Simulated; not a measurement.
# Pt3S4Cs2, PBE: a self-consistent calculation at fixed positions

Program: an electronic-structure code (development build), plane waves with its own PAW datasets. The cell is a slab in vacuum. It was generated, and needn't be a real material.

## Input

Lengths are in Å, energies in eV and positions fractional. Keys for the starting density, mixing and convergence are left out.

```yaml
crystal:
  lattice:
    - [6.339783, 0.0, 0.0]
    - [1.705324, 7.383236, 0.0]
    - [0.0, 0.0, 12.731772]
  atoms:
    - { symbol: Pt, position: [0.384026, 0.221013, 0.347577] }
    - { symbol: S, position: [0.569318, 0.401824, 0.231719] }
    - { symbol: S, position: [0.735668, 0.775053, 0.051621] }
    - { symbol: S, position: [0.688983, 0.004589, 0.314845] }
    - { symbol: S, position: [0.078109, 0.440745, 0.350041] }
    - { symbol: Pt, position: [0.906772, 0.221094, 0.337977] }
    - { symbol: Pt, position: [0.636671, 0.087177, 0.141481] }
    - { symbol: Cs, position: [0.22371, 0.823763, 0.19485] }
    - { symbol: Cs, position: [0.075523, 0.378305, 0.069536] }
kpoints:
  mp_grid: { grid: [3, 3, 1], shift: [0.0, 0.5, 0.0] }
magnetization:
  spin_polarized: false
scf:
  occupations: { method: fermi_dirac }
  lower_state_search: "off"
hamiltonian:
  pseudopotentials: { kind: paw }
  xc: pbe
basis:
  ecutwfc: 420
```

## Result

- Free energy: -52520.3395 eV per cell, -5835.5933 eV per atom (its zero depends on the PAW datasets)
- Energy extrapolated to zero smearing: -52520.2097 eV per cell
- Valence electrons: 96
- k-points at the start of the run: 5
- Spin: not polarised

Electrons near each atom are the smooth valence density's integral over a sphere (radii in Å: Pt 1.40, S 1.32, Cs 1.40). The spheres may overlap, only waves up to 11 Å⁻¹ are summed, and the values aren't ionic charges.

| Atom | Electrons |
|---|---|
| Pt 1 | 17.02 |
| S 2 | 5.14 |
| S 3 | 5.08 |
| S 4 | 5.53 |
| S 5 | 5.52 |
| Pt 6 | 16.97 |
| Pt 7 | 16.82 |
| Cs 8 | 6.69 |
| Cs 9 | 6.68 |

Long-wave Fourier components of the smooth valence density, as its integral over the cell times exp(-iG·r), in electrons:

| h k l | d, Å | Re | Im |
|---|---|---|---|
| 0 0 1 | 12.732 | 2.55 | -71.5 |
| 0 1 0 | 7.383 | 15.0 | -39.0 |
| 0 1 1 | 6.387 | -28.6 | 2.46 |
| 0 1 -1 | 6.387 | 35.0 | 28.7 |
| 0 0 2 | 6.366 | -22.4 | 8.12 |
| 1 0 0 | 6.177 | -4.38 | 10.1 |
| 1 0 1 | 5.558 | 2.78 | 14.1 |
| 1 0 -1 | 5.558 | -10.4 | 3.06 |
| 1 1 0 | 5.370 | -10.4 | 15.8 |
| 1 1 1 | 4.948 | 8.43 | 7.94 |
| 1 1 -1 | 4.948 | -16.4 | 3.93 |
| 0 1 2 | 4.821 | 15.8 | 6.97 |
| 0 1 -2 | 4.821 | -29.6 | 19.2 |
| 1 0 2 | 4.433 | 14.8 | 8.57 |

This state isn't known to be the ground state.
